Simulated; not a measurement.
# Ag4Hg2S4, PBE: a self-consistent calculation at fixed positions

Program: an electronic-structure code (development build), plane waves with its own PAW datasets. The cell is strained, with displaced atoms. It was generated, and needn't be a real material.

## Input

Lengths are in Å, energies in eV and positions fractional. Keys for the starting density, mixing and convergence are left out.

```yaml
crystal:
  lattice:
    - [3.855965, 0.023838, 0.112355]
    - [0.047241, 7.710789, -0.016992]
    - [-1.67441, -0.024783, 6.394257]
  atoms:
    - { symbol: Ag, position: [0.601908, 0.132145, 0.42151] }
    - { symbol: Ag, position: [0.395168, 0.64164, 0.116911] }
    - { symbol: Ag, position: [0.408219, 0.871313, 0.611367] }
    - { symbol: Ag, position: [0.616334, 0.359839, 0.930995] }
    - { symbol: Hg, position: [0.935612, 0.017183, 0.959126] }
    - { symbol: Hg, position: [0.018056, 0.499542, 0.52437] }
    - { symbol: S, position: [0.205465, 0.359551, 0.252168] }
    - { symbol: S, position: [0.813604, 0.899501, 0.255516] }
    - { symbol: S, position: [0.815301, 0.63064, 0.793588] }
    - { symbol: S, position: [0.205365, 0.080948, 0.755845] }
kpoints:
  mp_grid: { grid: [5, 3, 3], shift: [0.5, 0.5, 0.0] }
magnetization:
  spin_polarized: false
scf:
  occupations: { method: gaussian, width: 0.0911 }
  lower_state_search: "off"
hamiltonian:
  pseudopotentials: { kind: paw }
  xc: pbe
basis:
  ecutwfc: 420
```

## Result

- Free energy: -61594.0062 eV per cell, -6159.4006 eV per atom (its zero depends on the PAW datasets)
- Energy extrapolated to zero smearing: -61594.0062 eV per cell
- Valence electrons: 140
- k-points at the start of the run: 23
- Spin: not polarised

Electrons near each atom are the smooth valence density's integral over a sphere (radii in Å: Ag 1.40, Hg 1.40, S 1.32). The spheres may overlap, only waves up to 11 Å⁻¹ are summed, and the values aren't ionic charges.

| Atom | Electrons |
|---|---|
| Ag 1 | 18.20 |
| Ag 2 | 18.01 |
| Ag 3 | 18.36 |
| Ag 4 | 18.02 |
| Hg 5 | 19.22 |
| Hg 6 | 18.70 |
| S 7 | 5.42 |
| S 8 | 5.48 |
| S 9 | 5.42 |
| S 10 | 6.34 |

Long-wave Fourier components of the smooth valence density, as its integral over the cell times exp(-iG·r), in electrons:

| h k l | d, Å | Re | Im |
|---|---|---|---|
| 0 1 0 | 7.710 | 3.59 | -1.86 |
| 0 0 1 | 6.440 | 1.00 | 5.61 |
| 0 1 -1 | 4.955 | -2.74 | -7.63 |
| 0 1 1 | 4.931 | -4.36 | 5.02 |
| 0 2 0 | 3.855 | 23.5 | -2.69 |
| 1 0 0 | 3.759 | -13.3 | 5.30 |
| 1 0 -1 | 3.620 | 1.97 | 1.96 |
| 1 1 0 | 3.393 | 15.2 | 4.71 |
| 1 -1 0 | 3.364 | -20.6 | 7.87 |
| 0 2 -1 | 3.315 | 13.8 | -7.57 |
| 0 2 1 | 3.301 | -20.7 | 7.25 |
| 1 1 -1 | 3.293 | 30.9 | 2.53 |
| 1 -1 -1 | 3.260 | 27.5 | 4.17 |
| 0 0 2 | 3.220 | 32.0 | -0.52 |

This state isn't known to be the ground state.
